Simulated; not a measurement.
# O6Sb2OsMn, PBE: a self-consistent calculation at fixed positions

Program: an electronic-structure code (development build), plane waves with its own PAW datasets. The cell is a known structure type with other elements put in, at an estimated volume. It was generated, and needn't be a real material.

## Input

Lengths are in Å, energies in eV and positions fractional. Keys for the starting density, mixing and convergence are left out.

```yaml
crystal:
  lattice:
    - [0.0, 3.917037, 3.917037]
    - [3.917037, 0.0, 3.917037]
    - [3.917037, 3.917037, 0.0]
  atoms:
    - { symbol: O, position: [0.736, 0.264, 0.264] }
    - { symbol: O, position: [0.264, 0.736, 0.264] }
    - { symbol: O, position: [0.264, 0.736, 0.736] }
    - { symbol: O, position: [0.736, 0.264, 0.736] }
    - { symbol: O, position: [0.264, 0.264, 0.736] }
    - { symbol: O, position: [0.736, 0.736, 0.264] }
    - { symbol: Sb, position: [0.25, 0.25, 0.25] }
    - { symbol: Sb, position: [0.75, 0.75, 0.75] }
    - { symbol: Os, position: [0.5, 0.5, 0.5] }
    - { symbol: Mn, position: [0.0, 0.0, 0.0] }
kpoints:
  mp_grid: { grid: [4, 4, 4], shift: [0.0, 0.0, 0.0] }
magnetization:
  spin_polarized: false
scf:
  occupations: { method: fermi_dirac }
  lower_state_search: "off"
hamiltonian:
  pseudopotentials: { kind: paw }
  xc: pbe
basis:
  ecutwfc: 420
```

## Result

- Free energy: -31647.3584 eV per cell, -3164.7358 eV per atom (its zero depends on the PAW datasets)
- Energy extrapolated to zero smearing: -31647.1683 eV per cell
- Valence electrons: 97
- k-points at the start of the run: 8
- Spin: not polarised

Electrons near each atom are the smooth valence density's integral over a sphere (radii in Å: O 0.95, Sb 1.40, Os 1.40, Mn 1.40). The spheres may overlap, only waves up to 11 Å⁻¹ are summed, and the values aren't ionic charges.

| Atom | Electrons |
|---|---|
| O 1 | 5.72 |
| O 2 | 5.72 |
| O 3 | 5.72 |
| O 4 | 5.72 |
| O 5 | 5.72 |
| O 6 | 5.72 |
| Sb 7 | 12.65 |
| Sb 8 | 12.65 |
| Os 9 | 16.74 |
| Mn 10 | 14.69 |

Long-wave Fourier components of the smooth valence density, as its integral over the cell times exp(-iG·r), in electrons:

| h k l | d, Å | Re | Im |
|---|---|---|---|
| 0 0 1 | 4.523 | -2.33 | 0.00 |
| 0 1 0 | 4.523 | -2.33 | 0.00 |
| 1 0 0 | 4.523 | -2.33 | 0.00 |
| 1 1 1 | 4.523 | -2.33 | 0.00 |
| 0 1 1 | 3.917 | 12.1 | 0.00 |
| 1 0 1 | 3.917 | 12.1 | 0.00 |
| 1 1 0 | 3.917 | 12.1 | 0.00 |
| 0 1 -1 | 2.770 | 26.2 | 0.00 |
| 1 0 -1 | 2.770 | 26.2 | 0.00 |
| 1 1 2 | 2.770 | 26.2 | 0.00 |
| 1 2 1 | 2.770 | 26.2 | 0.00 |
| 1 -1 0 | 2.770 | 26.2 | 0.00 |
| 2 1 1 | 2.770 | 26.2 | 0.00 |
| 0 1 2 | 2.362 | 2.63 | 0.00 |

This state isn't known to be the ground state.
